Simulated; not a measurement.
# Ni2P2Pr, PBE: a self-consistent calculation at fixed positions

Program: an electronic-structure code (development build), plane waves with its own PAW datasets. The cell is a known structure type with other elements put in, at an estimated volume. It was generated, and needn't be a real material.

## Input

Lengths are in Å, energies in eV and positions fractional. Keys for the starting density, mixing and convergence are left out.

```yaml
crystal:
  lattice:
    - [0.0, 3.96363573, 0.0]
    - [3.96363573, 0.0, 0.0]
    - [1.98181787, 1.98181787, -4.82624271]
  atoms:
    - { symbol: Ni, position: [0.75, 0.25, 0.5], spin: 2.0 }
    - { symbol: Ni, position: [0.25, 0.75, 0.5], spin: 2.0 }
    - { symbol: P, position: [0.375, 0.375, 0.25] }
    - { symbol: P, position: [0.625, 0.625, 0.75] }
    - { symbol: Pr, position: [0.0, 0.0, 0.0], spin: 2.0 }
kpoints:
  mp_grid: { grid: [5, 5, 4], shift: [0.5, 0.5, 0.0] }
magnetization:
  spin_polarized: true
scf:
  occupations: { method: fermi_dirac, width: 0.0111 }
hamiltonian:
  pseudopotentials: { kind: paw }
  xc: pbe
basis:
  ecutwfc: 420
```

## Result

- Free energy: -20130.3490 eV per cell, -4026.0698 eV per atom (its zero depends on the PAW datasets)
- Energy extrapolated to zero smearing: -20130.3474 eV per cell
- Valence electrons: 59
- k-points at the start of the run: 51 (the crystal's symmetry wasn't imposed)
- Spin: collinear
- Total spin moment of the cell: about 2.0 μB

Electrons near each atom are the smooth valence density's integral over a sphere (radii in Å: Ni 1.38, P 1.39, Pr 1.40). The spheres may overlap, only waves up to 11 Å⁻¹ are summed, and the values aren't ionic charges. The spin moments are the program's own, from other spheres that don't overlap.

| Atom | Electrons | Spin moment, μB |
|---|---|---|
| Ni 1 | 17.96 | -0.02 |
| Ni 2 | 17.96 | -0.02 |
| P 3 | 4.87 | -0.01 |
| P 4 | 4.87 | -0.01 |
| Pr 5 | 10.54 | 1.97 |

Long-wave Fourier components of the smooth valence density, as its integral over the cell times exp(-iG·r), in electrons:

| h k l | d, Å | Re | Im |
|---|---|---|---|
| 0 0 1 | 4.826 | -22.9 | 0.00 |
| 0 1 1 | 3.667 | 3.64 | 0.00 |
| 1 0 1 | 3.667 | 3.64 | 0.00 |
| 0 1 0 | 3.667 | 3.64 | 0.00 |
| 1 0 0 | 3.667 | 3.64 | 0.00 |
| 1 1 1 | 2.803 | -18.4 | 0.00 |
| 1 -1 0 | 2.803 | -18.4 | 0.00 |
| 0 1 2 | 2.498 | 5.65 | 0.00 |
| 1 0 2 | 2.498 | 5.64 | 0.00 |
| 0 1 -1 | 2.498 | 5.65 | 0.00 |
| 1 0 -1 | 2.498 | 5.65 | 0.00 |
| 1 1 2 | 2.424 | 28.0 | 0.00 |
| 1 -1 1 | 2.424 | 28.0 | 0.00 |
| 1 -1 -1 | 2.424 | 28.0 | 0.00 |

This state isn't known to be the ground state. An open f shell has many self-consistent states, and a run often ends in a higher one.
